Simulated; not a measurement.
# Al2W2O8, r2SCAN: a self-consistent calculation at fixed positions

Program: an electronic-structure code (development build), plane waves with its own PAW datasets. The cell is strained, with displaced atoms. It was generated, and needn't be a real material.

## Input

Lengths are in Å, energies in eV and positions fractional. Keys for the starting density, mixing and convergence are left out.

```yaml
crystal:
  lattice:
    - [4.401402, 2.741726, 0.023691]
    - [4.455766, -2.828146, 0.039869]
    - [0.145412, 0.011138, -4.569898]
  atoms:
    - { symbol: Al, position: [0.257631, 0.275456, 0.522905] }
    - { symbol: Al, position: [0.710523, 0.767993, 0.502097] }
    - { symbol: W, position: [0.779844, 0.200937, 0.003139] }
    - { symbol: W, position: [0.238639, 0.77791, 0.987345] }
    - { symbol: O, position: [0.439391, 0.893601, 0.699533] }
    - { symbol: O, position: [0.108893, 0.5873, 0.299098] }
    - { symbol: O, position: [0.615589, 0.079337, 0.273563] }
    - { symbol: O, position: [0.924048, 0.409587, 0.733404] }
    - { symbol: O, position: [0.116408, 0.081151, 0.238451] }
    - { symbol: O, position: [0.870783, 0.894675, 0.806046] }
    - { symbol: O, position: [0.381726, 0.378241, 0.812892] }
    - { symbol: O, position: [0.59279, 0.603816, 0.183074] }
kpoints:
  mp_grid: { grid: [4, 4, 4], shift: [0.5, 0.5, 0.5] }
magnetization:
  spin_polarized: false
scf:
  occupations: { method: fermi_dirac }
  lower_state_search: "off"
hamiltonian:
  pseudopotentials: { kind: paw }
  xc: r2scan
basis:
  ecutwfc: 500
```

## Result

- Free energy: -26431.5164 eV per cell, -2202.6264 eV per atom (its zero depends on the PAW datasets)
- Energy extrapolated to zero smearing: -26431.5159 eV per cell
- Valence electrons: 82
- k-points at the start of the run: 32
- Spin: not polarised

Electrons near each atom are the smooth valence density's integral over a sphere (radii in Å: Al 1.40, W 1.40, O 0.95). The spheres may overlap, only waves up to 11 Å⁻¹ are summed, and the values aren't ionic charges.

| Atom | Electrons |
|---|---|
| Al 1 | 4.40 |
| Al 2 | 4.78 |
| W 3 | 14.17 |
| W 4 | 13.65 |
| O 5 | 6.06 |
| O 6 | 5.87 |
| O 7 | 6.03 |
| O 8 | 5.88 |
| O 9 | 5.94 |
| O 10 | 6.08 |
| O 11 | 5.93 |
| O 12 | 5.90 |

Long-wave Fourier components of the smooth valence density, as the integral over the cell of the density times exp(-iG·r), in electrons:

| h k l | d, Å | Re | Im |
|---|---|---|---|
| 0 1 0 | 4.756 | 5.29 | 1.23 |
| 1 0 0 | 4.673 | 1.47 | 0.03 |
| 0 0 1 | 4.571 | 19.3 | 0.59 |
| 1 1 0 | 4.427 | 12.5 | 1.59 |
| 0 1 1 | 3.310 | 2.40 | -1.12 |
| 1 0 1 | 3.297 | 0.66 | 1.44 |
| 0 1 -1 | 3.282 | 2.57 | 0.81 |
| 1 0 -1 | 3.239 | 1.43 | 1.55 |
| 1 1 1 | 3.220 | 18.5 | -2.36 |
| 1 1 -1 | 3.141 | 19.2 | 4.43 |
| 1 -1 0 | 2.784 | -11.4 | 4.88 |
| 1 2 0 | 2.629 | 5.75 | 0.49 |
| 2 1 0 | 2.587 | 0.06 | 0.14 |
| 1 -1 1 | 2.384 | -3.03 | 0.35 |

This state isn't known to be the ground state.
